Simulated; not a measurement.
# Sm3Pt3Mg3, PBE: a self-consistent calculation at fixed positions

Program: an electronic-structure code (development build), plane waves with its own PAW datasets. The cell is strained, with displaced atoms. It was generated, and needn't be a real material.

## Input

Lengths are in Å, energies in eV and positions fractional. Keys for the starting density, mixing and convergence are left out.

```yaml
crystal:
  lattice:
    - [3.504228, 6.609724, 0.072972]
    - [-3.52726, 6.623021, 0.066215]
    - [0.003722, 0.044269, 4.140216]
  atoms:
    - { symbol: Sm, position: [0.449227, 0.566568, 0.995289] }
    - { symbol: Sm, position: [0.545101, 0.05733, 0.994574] }
    - { symbol: Sm, position: [0.006348, 0.37147, 0.994335] }
    - { symbol: Pt, position: [0.981093, 0.024983, 0.036398] }
    - { symbol: Mg, position: [0.731109, 0.256671, 0.511206] }
    - { symbol: Mg, position: [0.27464, 0.956853, 0.504832] }
    - { symbol: Mg, position: [0.979575, 0.751076, 0.479996] }
    - { symbol: Pt, position: [0.316821, 0.337225, 0.543489] }
    - { symbol: Pt, position: [0.633275, 0.674279, 0.550187] }
kpoints:
  mp_grid: { grid: [3, 3, 4], shift: [0.5, 0.5, 0.0] }
magnetization:
  spin_polarized: false
scf:
  occupations: { method: fermi_dirac }
  lower_state_search: "off"
hamiltonian:
  pseudopotentials: { kind: paw }
  xc: pbe
basis:
  ecutwfc: 420
```

## Result

- Free energy: -68066.9166 eV per cell, -7562.9907 eV per atom (its zero depends on the PAW datasets)
- Energy extrapolated to zero smearing: -68065.7607 eV per cell
- Valence electrons: 132
- k-points at the start of the run: 19
- Spin: not polarised

Electrons near each atom are the smooth valence density's integral over a sphere (radii in Å: Sm 1.40, Pt 1.40, Mg 1.40). The spheres may overlap, only waves up to 11 Å⁻¹ are summed, and the values aren't ionic charges.

| Atom | Electrons |
|---|---|
| Sm 1 | 13.85 |
| Sm 2 | 13.86 |
| Sm 3 | 13.82 |
| Pt 4 | 17.05 |
| Mg 5 | 9.28 |
| Mg 6 | 9.34 |
| Mg 7 | 8.99 |
| Pt 8 | 17.13 |
| Pt 9 | 17.12 |

Long-wave Fourier components of the smooth valence density, as its integral over the cell times exp(-iG·r), in electrons:

| h k l | d, Å | Re | Im |
|---|---|---|---|
| 1 1 0 | 6.615 | 3.14 | -4.43 |
| 0 1 0 | 6.218 | -0.50 | -8.58 |
| 1 0 0 | 6.200 | -7.18 | -0.63 |
| 0 0 1 | 4.139 | -3.55 | 5.80 |
| 1 2 0 | 3.742 | 19.2 | 8.18 |
| 2 1 0 | 3.730 | 14.7 | 6.12 |
| 1 1 1 | 3.543 | 12.3 | -7.41 |
| 1 -1 0 | 3.516 | 17.4 | 5.87 |
| 1 1 -1 | 3.476 | 8.25 | 3.95 |
| 1 0 1 | 3.461 | 10.6 | -6.17 |
| 0 1 1 | 3.459 | 10.4 | -17.0 |
| 0 1 -1 | 3.433 | 8.98 | -4.43 |
| 1 0 -1 | 3.424 | 9.77 | 9.77 |
| 2 2 0 | 3.308 | 3.90 | -8.03 |

This state isn't known to be the ground state.
